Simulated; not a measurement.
# S4SnCu2Hg, r2SCAN +U with spin-orbit coupling: a self-consistent calculation at fixed positions

Program: an electronic-structure code (development build), plane waves with its own PAW datasets. The cell is a crystal's, with a point defect. It was generated, and needn't be a real material.

## Input

Lengths are in Å, energies in eV and positions fractional. Keys for the starting density, mixing and convergence are left out.

```yaml
crystal:
  lattice:
    - [0.099174, 5.60247, 0.019352]
    - [5.610114, 0.099174, -0.035039]
    - [2.888742, 2.831989, -5.465866]
  atoms:
    - { symbol: S, position: [0.024843, 0.998811, 0.970246] }
    - { symbol: Sn, position: [0.468274, 0.520662, 0.011174] }
    - { symbol: Cu, position: [0.281603, 0.806109, 0.474249], spin: 1, spin_axis: [0.42481, 0.41647, -0.8038] }
    - { symbol: Cu, position: [0.750171, 0.277746, 0.457525], spin: 1, spin_axis: [0.42481, 0.41647, -0.8038] }
    - { symbol: Hg, position: [0.571964, 0.622831, 0.254465] }
    - { symbol: S, position: [0.382679, 0.860581, 0.704499] }
    - { symbol: S, position: [0.099757, 0.140238, 0.247083] }
    - { symbol: S, position: [0.863783, 0.389111, 0.735352] }
kpoints:
  mp_grid: { grid: [4, 4, 4], shift: [0.0, 0.0, 0.5] }
magnetization:
  noncollinear: true
  spin_orbit: true
scf:
  occupations: { method: methfessel_paxton, width: 0.0447 }
hamiltonian:
  pseudopotentials: { kind: paw_fr }
  xc: r2scan
  hubbard:
    projectors: all-electron-ortho-atomic
    sites: [{ species: Cu, l: d, u_eff: 2.79 }]
basis:
  ecutwfc: 500
```

## Result

- Free energy: -36708.1507 eV per cell, -4588.5188 eV per atom (its zero depends on the PAW datasets)
- Energy extrapolated to zero smearing: -36708.1507 eV per cell
- Valence electrons: 96
- k-points at the start of the run: 64
- Spin: spinor wavefunctions, with every site's spin moment under 0.01 μB

Electrons near each atom are the smooth valence density's integral over a sphere (radii in Å: S 1.32, Sn 1.40, Cu 1.40, Hg 1.40). The spheres may overlap, only waves up to 11 Å⁻¹ are summed, and the values aren't ionic charges.

| Atom | Electrons |
|---|---|
| S 1 | 5.09 |
| Sn 2 | 12.65 |
| Cu 3 | 19.04 |
| Cu 4 | 18.66 |
| Hg 5 | 19.08 |
| S 6 | 5.59 |
| S 7 | 5.39 |
| S 8 | 5.18 |

Eigenvalues of the Hubbard occupation matrices (spin and orbital together):

- Cu 3 3d: 0.96 0.96 0.97 0.97 0.99 0.99 0.99 0.99 0.99 0.99
- Cu 4 3d: 0.97 0.97 0.98 0.98 0.99 0.99 0.99 0.99 0.99 0.99

Long-wave Fourier components of the smooth valence density, as its integral over the cell times exp(-iG·r), in electrons:

| h k l | d, Å | Re | Im |
|---|---|---|---|
| 0 0 1 | 5.458 | -20.1 | -19.9 |
| 0 1 1 | 5.013 | -3.67 | 10.6 |
| 1 0 0 | 4.997 | -21.5 | 2.50 |
| 1 0 1 | 4.968 | 3.86 | 10.6 |
| 0 1 0 | 4.962 | -13.3 | 9.33 |
| 1 1 1 | 4.034 | -28.4 | 1.23 |
| 1 -1 0 | 3.894 | -8.41 | 2.86 |
| 1 1 2 | 3.250 | 33.9 | 22.7 |
| 1 1 0 | 3.238 | 43.8 | -31.6 |
| 1 -1 -1 | 3.191 | 36.2 | 21.4 |
| 1 -1 1 | 3.149 | 44.1 | -7.56 |
| 0 1 2 | 3.070 | 8.41 | -3.75 |
| 1 0 -1 | 3.061 | -7.07 | -12.4 |
| 1 0 2 | 3.041 | -3.13 | -6.12 |

This state isn't known to be the ground state.
